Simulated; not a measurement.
# Ba2MnTeO6, a composed functional: a self-consistent calculation at fixed positions

Program: an electronic-structure code (development build), plane waves with its own PAW datasets. The cell is a slab in vacuum. It was generated, and needn't be a real material.

## Input

Lengths are in Å, energies in eV and positions fractional. Keys for the starting density, mixing and convergence are left out.

```yaml
crystal:
  lattice:
    - [5.946162, 0.0, 0.0]
    - [3.112276, -5.160465, 0.0]
    - [0.0, 0.0, 20.58069765]
  atoms:
    - { symbol: Ba, position: [0.394889, 0.363534, 0.46991185] }
    - { symbol: Ba, position: [0.083971, 0.027892, 0.58699165] }
    - { symbol: Mn, position: [0.051274, 0.036136, 0.41300835] }
    - { symbol: Te, position: [0.725214, 0.695769, 0.53172058] }
    - { symbol: O, position: [0.883152, 0.393672, 0.47680747] }
    - { symbol: O, position: [0.58314, 0.541426, 0.58413381] }
    - { symbol: O, position: [0.588519, 0.012486, 0.58457692] }
    - { symbol: O, position: [0.862943, 0.866008, 0.47633766] }
    - { symbol: O, position: [0.418136, 0.859083, 0.47601651] }
    - { symbol: O, position: [0.053551, 0.540128, 0.58330677] }
kpoints:
  mp_grid: { grid: [4, 4, 1], shift: [0.0, 0.0, 0.0] }
magnetization:
  spin_polarized: false
scf:
  occupations: { method: cold, width: 0.1444 }
  lower_state_search: "off"
hamiltonian:
  pseudopotentials: { kind: paw }
  xc: { exchange: r2scan, correlation: pbe }
efield:
  axis: 3
  dipole_correction: true
basis:
  ecutwfc: 500
```

## Result

- Free energy: -26233.5983 eV per cell, -2623.3598 eV per atom (its zero depends on the PAW datasets)
- Energy extrapolated to zero smearing: -26233.6056 eV per cell
- Valence electrons: 87
- k-points at the start of the run: 10
- Spin: not polarised

Electrons near each atom are the smooth valence density's integral over a sphere (radii in Å: Ba 1.40, Mn 1.40, Te 1.40, O 0.95). The spheres may overlap, only waves up to 11 Å⁻¹ are summed, and the values aren't ionic charges.

| Atom | Electrons |
|---|---|
| Ba 1 | 7.31 |
| Ba 2 | 7.30 |
| Mn 3 | 13.80 |
| Te 4 | 15.16 |
| O 5 | 5.73 |
| O 6 | 5.71 |
| O 7 | 5.63 |
| O 8 | 5.69 |
| O 9 | 5.73 |
| O 10 | 5.62 |

Long-wave Fourier components of the smooth valence density, as the integral over the cell of the density times exp(-iG·r), in electrons:

| h k l | d, Å | Re | Im |
|---|---|---|---|
| 0 0 1 | 20.581 | -79.2 | 5.15 |
| 0 0 2 | 10.290 | 58.7 | -8.17 |
| 0 0 3 | 6.860 | -32.2 | 7.84 |
| 1 1 0 | 5.212 | -2.72 | -13.4 |
| 0 1 0 | 5.160 | 8.02 | 10.5 |
| 0 0 4 | 5.145 | 7.68 | -4.33 |
| 1 0 0 | 5.092 | 9.24 | 10.4 |
| 1 1 1 | 5.053 | 2.92 | 4.41 |
| 1 1 -1 | 5.053 | 5.16 | 19.7 |
| 0 1 1 | 5.005 | -10.6 | -16.9 |
| 0 1 -1 | 5.005 | -1.57 | -3.99 |
| 1 0 1 | 4.943 | -12.1 | -16.2 |
| 1 0 -1 | 4.943 | -2.59 | -4.93 |
| 1 1 2 | 4.650 | -5.62 | 4.84 |

This state isn't known to be the ground state. Spin polarisation was switched off, and a magnetic state may lie much lower.
